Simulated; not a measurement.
# O4Cl2CdBi2, BLYP: a self-consistent calculation at fixed positions

Program: an electronic-structure code (development build), plane waves with its own PAW datasets. The cell is a crystal's, with a point defect. It was generated, and needn't be a real material.

## Input

Lengths are in Å, energies in eV and positions fractional. Keys for the starting density, mixing and convergence are left out.

```yaml
crystal:
  lattice:
    - [7.437797, 0.023935, -0.003746]
    - [0.013058, 4.065299, -0.001216]
    - [-1.19005, -0.005564, 5.809341]
  atoms:
    - { symbol: O, position: [0.855505, 0.252047, 0.508204] }
    - { symbol: O, position: [0.141154, 0.746975, 0.484635] }
    - { symbol: O, position: [0.402919, 0.252704, 0.552035] }
    - { symbol: O, position: [0.594851, 0.751467, 0.43836] }
    - { symbol: Cl, position: [0.822663, 0.755017, 0.045798] }
    - { symbol: Cl, position: [0.184137, 0.245923, 0.972815] }
    - { symbol: Cd, position: [0.090375, 0.252455, 0.343617] }
    - { symbol: Bi, position: [0.596235, 0.249574, 0.309751] }
    - { symbol: Bi, position: [0.410068, 0.743848, 0.692809] }
kpoints:
  mp_grid: { grid: [3, 5, 3], shift: [0.0, 0.0, 0.5] }
magnetization:
  spin_polarized: false
scf:
  occupations: { method: gaussian, width: 0.0587 }
  lower_state_search: "off"
hamiltonian:
  pseudopotentials: { kind: paw }
  xc: blyp
basis:
  ecutwfc: 420
```

## Result

- Free energy: -37563.4227 eV per cell, -4173.7136 eV per atom (its zero depends on the PAW datasets)
- Energy extrapolated to zero smearing: -37563.4122 eV per cell
- Valence electrons: 88
- k-points at the start of the run: 23
- Spin: not polarised

Electrons near each atom are the smooth valence density's integral over a sphere (radii in Å: O 0.95, Cl 1.28, Cd 1.40, Bi 1.40). The spheres may overlap, only waves up to 11 Å⁻¹ are summed, and the values aren't ionic charges.

| Atom | Electrons |
|---|---|
| O 1 | 5.50 |
| O 2 | 5.58 |
| O 3 | 5.72 |
| O 4 | 5.66 |
| Cl 5 | 6.10 |
| Cl 6 | 6.17 |
| Cd 7 | 18.77 |
| Bi 8 | 12.87 |
| Bi 9 | 12.83 |

Long-wave Fourier components of the smooth valence density, as its integral over the cell times exp(-iG·r), in electrons:

| h k l | d, Å | Re | Im |
|---|---|---|---|
| 1 0 0 | 7.286 | -3.04 | -9.50 |
| 0 0 1 | 5.809 | -28.7 | -15.7 |
| 1 0 -1 | 5.066 | -2.89 | 16.9 |
| 1 0 1 | 4.153 | 11.0 | -7.10 |
| 0 1 0 | 4.065 | -0.53 | -15.5 |
| 2 0 0 | 3.643 | 9.21 | -13.5 |
| 1 1 0 | 3.559 | -3.56 | -11.9 |
| 1 -1 0 | 3.541 | 3.78 | 12.8 |
| 2 0 -1 | 3.410 | 16.4 | 11.7 |
| 0 1 -1 | 3.332 | 22.9 | 8.19 |
| 0 1 1 | 3.330 | -21.6 | 7.79 |
| 1 1 -1 | 3.178 | -9.47 | -0.64 |
| 1 -1 -1 | 3.163 | 9.73 | -0.64 |
| 1 1 1 | 2.909 | -5.78 | 12.3 |

This state isn't known to be the ground state.
